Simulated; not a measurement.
# Pd2F4, PBE: a self-consistent calculation at fixed positions

Program: an electronic-structure code (development build), plane waves with its own PAW datasets. The cell is a known structure type with other elements put in, at an estimated volume. It was generated, and needn't be a real material.

## Input

Lengths are in Å, energies in eV and positions fractional. Keys for the starting density, mixing and convergence are left out.

```yaml
crystal:
  lattice:
    - [5.02316566, 0.0, 0.0]
    - [0.0, 5.02316566, 0.0]
    - [0.0, 0.0, 3.30198637]
  atoms:
    - { symbol: Pd, position: [0.0, 0.0, 0.0], spin: 2.0 }
    - { symbol: Pd, position: [0.5, 0.5, 0.5], spin: 2.0 }
    - { symbol: F, position: [0.304, 0.304, 0.0] }
    - { symbol: F, position: [0.696, 0.696, 0.0] }
    - { symbol: F, position: [0.804, 0.196, 0.5] }
    - { symbol: F, position: [0.196, 0.804, 0.5] }
kpoints:
  mp_grid: { grid: [4, 4, 5], shift: [0.0, 0.0, 0.0] }
magnetization:
  spin_polarized: true
scf:
  occupations: { method: fermi_dirac, width: 0.0154 }
hamiltonian:
  pseudopotentials: { kind: paw }
  xc: pbe
basis:
  ecutwfc: 420
```

## Result

- Free energy: -17174.6676 eV per cell, -2862.4446 eV per atom (its zero depends on the PAW datasets)
- Energy extrapolated to zero smearing: -17174.6676 eV per cell
- Valence electrons: 64
- k-points at the start of the run: 42 (the crystal's symmetry wasn't imposed)
- Spin: collinear
- Total spin moment of the cell: about 0.0 μB

Electrons near each atom are the smooth valence density's integral over a sphere (radii in Å: Pd 1.40, F 0.96). The spheres may overlap, only waves up to 11 Å⁻¹ are summed, and the values aren't ionic charges. The spin moments are the program's own, from other spheres that don't overlap.

| Atom | Electrons | Spin moment, μB |
|---|---|---|
| Pd 1 | 17.00 | -1.11 |
| Pd 2 | 17.00 | 1.11 |
| F 3 | 6.67 | 0.08 |
| F 4 | 6.67 | 0.08 |
| F 5 | 6.67 | -0.08 |
| F 6 | 6.67 | -0.08 |

Long-wave Fourier components of the smooth valence density, as its integral over the cell times exp(-iG·r), in electrons:

| h k l | d, Å | Re | Im |
|---|---|---|---|
| 1 1 0 | 3.552 | 28.3 | 0.00 |
| 1 -1 0 | 3.552 | 28.3 | 0.00 |
| 0 1 1 | 2.759 | 14.7 | 0.00 |
| 0 1 -1 | 2.759 | 14.7 | 0.00 |
| 1 0 1 | 2.759 | 14.7 | 0.00 |
| 1 0 -1 | 2.759 | 14.7 | 0.00 |
| 0 2 0 | 2.512 | 4.66 | 0.00 |
| 2 0 0 | 2.512 | 4.66 | 0.00 |
| 1 1 1 | 2.418 | -16.8 | 0.00 |
| 1 1 -1 | 2.418 | -16.8 | 0.00 |
| 1 -1 1 | 2.418 | 16.8 | 0.00 |
| 1 -1 -1 | 2.418 | 16.8 | 0.00 |
| 1 2 0 | 2.246 | 10.5 | 0.00 |
| 1 -2 0 | 2.246 | -10.5 | 0.00 |

This state isn't known to be the ground state.
